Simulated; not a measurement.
# HSnGaCa, HSE06 with spin-orbit coupling: a self-consistent calculation at fixed positions

Program: an electronic-structure code (development build), plane waves with its own PAW datasets. The cell matches entry 4124019 of the Crystallography Open Database, at 1.018 times its volume per atom.

## Input

Lengths are in Å, energies in eV and positions fractional. Keys for the starting density, mixing and convergence are left out.

```yaml
crystal:
  lattice:
    - [2.20541, 3.819878, 0.0]
    - [-2.20541, 3.819878, 0.0]
    - [0.0, 0.0, 4.996925]
  atoms:
    - { symbol: H, position: [0.6667, 0.6666, 0.964] }
    - { symbol: Sn, position: [0.3333, 0.3334, 0.4465] }
    - { symbol: Ga, position: [0.6667, 0.6666, 0.6164] }
    - { symbol: Ca, position: [0.0, 0.0, 0.0] }
kpoints:
  mp_grid: { grid: [3, 3, 2], shift: [0, 0, 0] }
magnetization:
  noncollinear: true
  spin_orbit: true
scf:
  occupations: { method: fermi_dirac }
hamiltonian:
  pseudopotentials: { kind: paw_fr }
  xc: hse06
basis:
  ecutwfc: 420
```

## Result

The hybrid ran on the mesh above. Its free energy and density were then corrected to a 5×5×4 mesh, by adding the change that a PBE run showed between the two meshes.

- Free energy: -11644.2399 eV per cell, -2911.0600 eV per atom (its zero depends on the PAW datasets)
- Valence electrons: 38
- k-points at the start of the run: 8
- Spin: spinor wavefunctions, with every site's spin moment under 0.01 μB

Electrons near each atom are the smooth valence density's integral over a sphere (radii in Å: H 0.66, Sn 1.40, Ga 1.40, Ca 1.40). The spheres may overlap, only waves up to 11 Å⁻¹ are summed, and the values aren't ionic charges.

| Atom | Electrons |
|---|---|
| H 1 | 0.65 |
| Sn 2 | 12.38 |
| Ga 3 | 12.17 |
| Ca 4 | 8.32 |

Long-wave Fourier components of the smooth valence density, as its integral over the cell times exp(-iG·r), in electrons:

| h k l | d, Å | Re | Im |
|---|---|---|---|
| 0 0 1 | 4.997 | -10.5 | 3.95 |
| 0 1 0 | 3.820 | -3.89 | 1.00 |
| 1 0 0 | 3.820 | -3.88 | 1.00 |
| 1 1 0 | 3.820 | -3.88 | -1.00 |
| 0 1 1 | 3.035 | 4.73 | -0.32 |
| 0 1 -1 | 3.035 | 20.3 | 3.18 |
| 1 0 1 | 3.035 | 4.71 | -0.31 |
| 1 0 -1 | 3.035 | 20.3 | 3.18 |
| 1 1 1 | 3.035 | 20.3 | -3.18 |
| 1 1 -1 | 3.035 | 4.71 | 0.31 |
| 0 0 2 | 2.498 | 11.5 | -3.64 |
| 1 2 0 | 2.205 | 17.9 | 0.00 |
| 1 -1 0 | 2.205 | 17.9 | 0.00 |
| 2 1 0 | 2.205 | 17.9 | 0.00 |

This state isn't known to be the ground state.
